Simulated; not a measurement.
# Ba2HfO6Re, r2SCAN: a self-consistent calculation at fixed positions

Program: an electronic-structure code (development build), plane waves with its own PAW datasets. The cell is a known structure type with other elements put in, at an estimated volume. It was generated, and needn't be a real material.

## Input

Lengths are in Å, energies in eV and positions fractional. Keys for the starting density, mixing and convergence are left out.

```yaml
crystal:
  lattice:
    - [0.0, 4.10591, 4.10591]
    - [4.10591, 0.0, 4.10591]
    - [4.10591, 4.10591, 0.0]
  atoms:
    - { symbol: Ba, position: [0.25, 0.25, 0.25] }
    - { symbol: Ba, position: [0.75, 0.75, 0.75] }
    - { symbol: Hf, position: [0.5, 0.5, 0.5] }
    - { symbol: O, position: [0.75, 0.25, 0.25] }
    - { symbol: O, position: [0.25, 0.75, 0.25] }
    - { symbol: O, position: [0.25, 0.75, 0.75] }
    - { symbol: O, position: [0.75, 0.25, 0.75] }
    - { symbol: O, position: [0.25, 0.25, 0.75] }
    - { symbol: O, position: [0.75, 0.75, 0.25] }
    - { symbol: Re, position: [0.0, 0.0, 0.0] }
kpoints:
  mp_grid: { grid: [4, 4, 4], shift: [0.0, 0.0, 0.0] }
magnetization:
  spin_polarized: false
scf:
  occupations: { method: tetrahedron }
  lower_state_search: "off"
hamiltonian:
  pseudopotentials: { kind: paw }
  xc: r2scan
basis:
  ecutwfc: 500
```

## Result

- Free energy: -41967.5288 eV per cell, -4196.7529 eV per atom (its zero depends on the PAW datasets)
- Valence electrons: 97
- k-points at the start of the run: 8
- Spin: not polarised

Electrons near each atom are the smooth valence density's integral over a sphere (radii in Å: Ba 1.40, Hf 1.40, O 0.95, Re 1.40). The spheres may overlap, only waves up to 11 Å⁻¹ are summed, and the values aren't ionic charges.

| Atom | Electrons |
|---|---|
| Ba 1 | 7.39 |
| Ba 2 | 7.39 |
| Hf 3 | 24.63 |
| O 4 | 5.77 |
| O 5 | 5.77 |
| O 6 | 5.77 |
| O 7 | 5.77 |
| O 8 | 5.77 |
| O 9 | 5.77 |
| Re 10 | 13.87 |

Long-wave Fourier components of the smooth valence density, as its integral over the cell times exp(-iG·r), in electrons:

| h k l | d, Å | Re | Im |
|---|---|---|---|
| 0 0 1 | 4.741 | -10.2 | 0.00 |
| 0 1 0 | 4.741 | -10.2 | 0.00 |
| 1 0 0 | 4.741 | -10.2 | 0.00 |
| 1 1 1 | 4.741 | -10.2 | 0.00 |
| 0 1 1 | 4.106 | 30.6 | 0.00 |
| 1 0 1 | 4.106 | 30.6 | 0.00 |
| 1 1 0 | 4.106 | 30.6 | 0.00 |
| 0 1 -1 | 2.903 | 22.3 | 0.00 |
| 1 0 -1 | 2.903 | 22.3 | 0.00 |
| 1 1 2 | 2.903 | 22.3 | 0.00 |
| 1 2 1 | 2.903 | 22.3 | 0.00 |
| 1 -1 0 | 2.903 | 22.3 | 0.00 |
| 2 1 1 | 2.903 | 22.3 | 0.00 |
| 0 1 2 | 2.476 | -8.63 | 0.00 |

This state isn't known to be the ground state.
